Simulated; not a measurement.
# Se4Ga2Cd3FeSnS4, LDA: a self-consistent calculation at fixed positions

Program: an electronic-structure code (development build), plane waves with its own PAW datasets. The cell is a stack of two films. It was generated, and needn't be a real material.

## Input

Lengths are in Å, energies in eV and positions fractional. Keys for the starting density, mixing and convergence are left out.

```yaml
crystal:
  lattice:
    - [6.78452, -0.027055, -0.05146]
    - [-1.88502, -6.210676, 0.162749]
    - [-0.06364, -0.191091, 8.597731]
  atoms:
    - { symbol: Se, position: [0.626235, 0.714295, 0.355176] }
    - { symbol: Se, position: [0.612963, 0.221583, 0.118439] }
    - { symbol: Se, position: [0.126609, 0.20667, 0.356745] }
    - { symbol: Se, position: [0.104744, 0.721264, 0.121637] }
    - { symbol: Ga, position: [0.755786, 0.607673, 0.118053] }
    - { symbol: Ga, position: [0.752151, 0.089249, 0.34704] }
    - { symbol: Cd, position: [0.232336, 0.602376, 0.343278] }
    - { symbol: Fe, position: [0.376733, 0.099716, 0.852021] }
    - { symbol: Sn, position: [0.893166, 0.607852, 0.850385] }
    - { symbol: Cd, position: [0.882259, 0.097012, 0.596741] }
    - { symbol: Cd, position: [0.383055, 0.601558, 0.602322] }
    - { symbol: S, position: [0.749556, 0.732098, 0.590984] }
    - { symbol: S, position: [0.75634, 0.215742, 0.849169] }
    - { symbol: S, position: [0.243072, 0.234031, 0.601211] }
    - { symbol: S, position: [0.284365, 0.737291, 0.854021] }
kpoints:
  mp_grid: { grid: [3, 3, 2], shift: [0.5, 0.0, 0.0] }
magnetization:
  spin_polarized: true
scf:
  occupations: { method: fermi_dirac }
hamiltonian:
  pseudopotentials: { kind: paw }
  xc: lda
basis:
  ecutwfc: 420
```

## Result

- Free energy: -67072.3643 eV per cell, -4471.4910 eV per atom (its zero depends on the PAW datasets)
- Energy extrapolated to zero smearing: -67072.2222 eV per cell
- Valence electrons: 204
- k-points at the start of the run: 10
- Spin: collinear

Electrons near each atom are the smooth valence density's integral over a sphere (radii in Å: Se 1.40, Ga 1.40, Cd 1.40, Fe 1.40, Sn 1.40, S 1.32). The spheres may overlap, only waves up to 11 Å⁻¹ are summed, and the values aren't ionic charges. The spin moments are the program's own, from other spheres that don't overlap.

| Atom | Electrons | Spin moment, μB |
|---|---|---|
| Se 1 | 15.42 | -0.01 |
| Se 2 | 15.06 | 0.01 |
| Se 3 | 15.24 | -0.04 |
| Se 4 | 15.33 | 0.01 |
| Ga 5 | 12.37 | -0.01 |
| Ga 6 | 12.42 | 0.00 |
| Cd 7 | 19.20 | 0.00 |
| Fe 8 | 15.24 | 2.82 |
| Sn 9 | 12.39 | -0.01 |
| Cd 10 | 19.23 | 0.00 |
| Cd 11 | 19.17 | 0.00 |
| S 12 | 5.66 | 0.00 |
| S 13 | 5.32 | 0.04 |
| S 14 | 5.57 | 0.00 |
| S 15 | 5.35 | 0.04 |

Long-wave Fourier components of the smooth valence density, as its integral over the cell times exp(-iG·r), in electrons:

| h k l | d, Å | Re | Im |
|---|---|---|---|
| 0 0 1 | 8.590 | -21.4 | -19.1 |
| 1 0 0 | 6.500 | 1.31 | 3.60 |
| 0 1 0 | 6.213 | -9.49 | 11.5 |
| 1 -1 0 | 5.316 | -5.75 | 19.6 |
| 1 0 -1 | 5.186 | -7.64 | 14.0 |
| 1 0 1 | 5.181 | 3.01 | 5.44 |
| 0 1 1 | 5.148 | 6.18 | 13.4 |
| 0 1 -1 | 4.928 | -12.5 | -9.40 |
| 1 -1 -1 | 4.604 | -43.7 | -81.6 |
| 1 -1 1 | 4.441 | -25.0 | -72.8 |
| 0 0 2 | 4.295 | -9.74 | 5.51 |
| 1 1 0 | 3.961 | 14.3 | 15.8 |
| 1 1 1 | 3.637 | -12.7 | 4.63 |
| 0 1 2 | 3.612 | 5.45 | 6.96 |

This state isn't known to be the ground state.
